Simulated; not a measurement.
# Te4Au2I2, PBE: a self-consistent calculation at fixed positions

Program: an electronic-structure code (development build), plane waves with its own PAW datasets. The cell matches entry 1510184 of the Crystallography Open Database, at 0.999 times its volume per atom.

## Input

Lengths are in Å, energies in eV and positions fractional. Keys for the starting density, mixing and convergence are left out.

```yaml
crystal:
  lattice:
    - [4.054768, 0.0, 0.0]
    - [0.0, 12.57518, 0.0]
    - [0.0, 0.0, 4.73956]
  atoms:
    - { symbol: Te, position: [0.5, 0.08158, 0.19745] }
    - { symbol: Te, position: [0.5, 0.41842, 0.19745] }
    - { symbol: Te, position: [0.5, 0.91842, 0.80255] }
    - { symbol: Te, position: [0.5, 0.58158, 0.80255] }
    - { symbol: Au, position: [0.0, 0.0, 0.5] }
    - { symbol: Au, position: [0.0, 0.5, 0.5] }
    - { symbol: I, position: [0.0, 0.25, 0.73103] }
    - { symbol: I, position: [0.0, 0.75, 0.26897] }
kpoints:
  mp_grid: { grid: [5, 2, 4], shift: [0.5, 0.0, 0.5] }
magnetization:
  spin_polarized: false
scf:
  occupations: { method: fermi_dirac, width: 0.0139 }
  lower_state_search: "off"
hamiltonian:
  pseudopotentials: { kind: paw }
  xc: pbe
total_charge: -2
basis:
  ecutwfc: 420
```

## Result

- Free energy: -69223.6249 eV per cell, -8652.9531 eV per atom (its zero depends on the PAW datasets)
- Energy extrapolated to zero smearing: -69223.6227 eV per cell
- Valence electrons: 138
- k-points at the start of the run: 12
- Spin: not polarised

Electrons near each atom are the smooth valence density's integral over a sphere (radii in Å: Te 1.40, Au 1.40, I 1.40). The spheres may overlap, only waves up to 11 Å⁻¹ are summed, and the values aren't ionic charges.

| Atom | Electrons |
|---|---|
| Te 1 | 14.22 |
| Te 2 | 14.22 |
| Te 3 | 14.22 |
| Te 4 | 14.22 |
| Au 5 | 18.05 |
| Au 6 | 18.05 |
| I 7 | 15.17 |
| I 8 | 15.17 |

Long-wave Fourier components of the smooth valence density, as its integral over the cell times exp(-iG·r), in electrons:

| h k l | d, Å | Re | Im |
|---|---|---|---|
| 0 2 0 | 6.288 | 32.6 | 0.00 |
| 0 0 1 | 4.740 | -17.8 | 0.00 |
| 0 1 1 | 4.435 | 3.63 | 0.00 |
| 0 1 -1 | 4.435 | -3.63 | 0.00 |
| 1 0 0 | 4.055 | 7.58 | 0.00 |
| 0 2 1 | 3.785 | -17.4 | 0.00 |
| 0 2 -1 | 3.785 | -17.4 | 0.00 |
| 1 2 0 | 3.408 | -18.0 | 0.00 |
| 1 -2 0 | 3.408 | -18.0 | 0.00 |
| 0 4 0 | 3.144 | 27.6 | 0.00 |
| 0 3 1 | 3.140 | -57.8 | 0.00 |
| 0 3 -1 | 3.140 | 57.8 | 0.00 |
| 1 0 1 | 3.081 | -39.0 | 0.00 |
| 1 0 -1 | 3.081 | -39.0 | 0.00 |

This state isn't known to be the ground state.
